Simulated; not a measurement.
# TiS2Li, PBE0: a self-consistent calculation at fixed positions

Program: an electronic-structure code (development build), plane waves with its own PAW datasets. The cell is strained, with displaced atoms. It was generated, and needn't be a real material.

## Input

Lengths are in Å, energies in eV and positions fractional. Keys for the starting density, mixing and convergence are left out.

```yaml
crystal:
  lattice:
    - [1.668289, 2.819145, -0.060086]
    - [-1.765782, 2.875432, -0.003081]
    - [-0.101979, -0.065241, 6.360195]
  atoms:
    - { symbol: Ti, position: [0.953328, 0.995175, 0.994063], spin: 1.0 }
    - { symbol: S, position: [0.359423, 0.354319, 0.236415] }
    - { symbol: S, position: [0.651324, 0.676372, 0.762852] }
    - { symbol: Li, position: [0.016772, 0.97874, 0.493323] }
kpoints:
  mp_grid: { grid: [6, 6, 3], shift: [0, 0, 0] }
magnetization:
  spin_polarized: true
scf:
  occupations: { method: methfessel_paxton, width: 0.2714 }
hamiltonian:
  pseudopotentials: { kind: paw }
  xc: pbe0
basis:
  ecutwfc: 420
```

## Result

- Free energy: -4515.4453 eV per cell, -1128.8613 eV per atom (its zero depends on the PAW datasets)
- Energy extrapolated to zero smearing: -4515.4453 eV per cell
- Valence electrons: 27
- k-points at the start of the run: 56
- Spin: collinear
- Total spin moment of the cell: about 1.0 μB

Electrons near each atom are the smooth valence density's integral over a sphere (radii in Å: Ti 1.40, S 1.32, Li 1.40). The spheres may overlap, only waves up to 11 Å⁻¹ are summed, and the values aren't ionic charges. The spin moments are the program's own, from other spheres that don't overlap.

| Atom | Electrons | Spin moment, μB |
|---|---|---|
| Ti 1 | 11.09 | 0.69 |
| S 2 | 5.52 | 0.00 |
| S 3 | 5.56 | 0.00 |
| Li 4 | 2.83 | 0.00 |

Long-wave Fourier components of the smooth valence density, as its integral over the cell times exp(-iG·r), in electrons:

| h k l | d, Å | Re | Im |
|---|---|---|---|
| 0 0 1 | 6.356 | 8.72 | 0.27 |
| 0 0 2 | 3.178 | 3.52 | 0.70 |
| 0 1 0 | 2.984 | 6.28 | 0.76 |
| 1 0 0 | 2.895 | 5.51 | 1.98 |
| 1 1 0 | 2.846 | 6.73 | 2.53 |
| 0 1 1 | 2.719 | 0.99 | 0.53 |
| 0 1 -1 | 2.683 | 8.31 | -0.55 |
| 1 0 -1 | 2.675 | 7.82 | 1.83 |
| 1 1 -1 | 2.619 | 0.60 | 2.41 |
| 1 0 1 | 2.597 | 1.00 | 2.32 |
| 1 1 1 | 2.576 | 7.74 | 1.67 |
| 0 1 2 | 2.194 | 7.63 | 0.82 |
| 1 0 -2 | 2.183 | 8.46 | 0.76 |
| 0 1 -2 | 2.157 | 8.28 | -0.32 |

This state isn't known to be the ground state. A hybrid can settle in a wrong state on a partly filled d or f shell, so these values are doubtful.
